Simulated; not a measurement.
# W2Si2I2, PBE with spin-orbit coupling: a self-consistent calculation at fixed positions

Program: an electronic-structure code (development build), plane waves with its own PAW datasets. The cell is a known structure type with other elements put in, at an estimated volume. It was generated, and needn't be a real material.

## Input

Lengths are in Å, energies in eV and positions fractional. Keys for the starting density, mixing and convergence are left out.

```yaml
crystal:
  lattice:
    - [4.22922732, 0.0, 0.0]
    - [0.0, 4.22922732, 0.0]
    - [0.0, 0.0, 8.17592611]
  atoms:
    - { symbol: W, position: [0.0, 0.5, 0.2], spin: 1, spin_axis: [0.0, 0.0, 1.0] }
    - { symbol: W, position: [0.5, 0.0, 0.8], spin: -1, spin_axis: [0.0, 0.0, 1.0] }
    - { symbol: Si, position: [0.0, 0.0, 0.0] }
    - { symbol: Si, position: [0.5, 0.5, 0.0] }
    - { symbol: I, position: [0.0, 0.5, 0.7] }
    - { symbol: I, position: [0.5, 0.0, 0.3] }
kpoints:
  mp_grid: { grid: [4, 4, 3], shift: [0.5, 0.5, 0.0] }
magnetization:
  noncollinear: true
  spin_orbit: true
scf:
  occupations: { method: fermi_dirac }
hamiltonian:
  pseudopotentials: { kind: paw_fr }
  xc: pbe
basis:
  ecutwfc: 420
```

## Result

- Free energy: -37116.8701 eV per cell, -6186.1450 eV per atom (its zero depends on the PAW datasets)
- Energy extrapolated to zero smearing: -37116.8076 eV per cell
- Valence electrons: 70
- k-points at the start of the run: 7
- Spin: spinor wavefunctions
- Total spin moment of the cell: about (0.0, 0.0, 0.0) μB

Electrons near each atom are the smooth valence density's integral over a sphere (radii in Å: W 1.40, Si 1.40, I 1.40). The spheres may overlap, only waves up to 11 Å⁻¹ are summed, and the values aren't ionic charges. The spin moments are the program's own, under a smooth weight round each atom that overlaps its neighbours', so an atom can show some of a neighbour's spin and they needn't add up to the total.

| Atom | Electrons | Spin moment (x, y, z), μB |
|---|---|---|
| W 1 | 12.23 | 0.00, 0.00, 0.68 |
| W 2 | 12.23 | 0.00, 0.00, -0.68 |
| Si 3 | 3.36 | 0.00, 0.00, 0.00 |
| Si 4 | 3.36 | 0.00, 0.00, 0.00 |
| I 5 | 15.05 | 0.00, 0.00, -0.02 |
| I 6 | 15.05 | 0.00, 0.00, 0.02 |

Long-wave Fourier components of the smooth valence density, as its integral over the cell times exp(-iG·r), in electrons:

| h k l | d, Å | Re | Im |
|---|---|---|---|
| 0 0 1 | 8.176 | 5.02 | 0.00 |
| 0 0 2 | 4.088 | -31.4 | 0.00 |
| 0 1 1 | 3.756 | 0.00 | -5.40 |
| 0 1 -1 | 3.756 | 0.00 | 5.40 |
| 1 0 1 | 3.756 | 0.00 | 5.40 |
| 1 0 -1 | 3.756 | 0.00 | -5.40 |
| 1 1 0 | 2.990 | -32.6 | 0.00 |
| 1 -1 0 | 2.990 | -32.6 | 0.00 |
| 0 1 2 | 2.939 | 0.00 | 20.3 |
| 0 1 -2 | 2.939 | 0.00 | -20.3 |
| 1 0 2 | 2.939 | 0.00 | -20.3 |
| 1 0 -2 | 2.939 | 0.00 | 20.3 |
| 1 1 1 | 2.808 | 3.31 | 0.00 |
| 1 1 -1 | 2.808 | 3.31 | 0.00 |

This state isn't known to be the ground state.
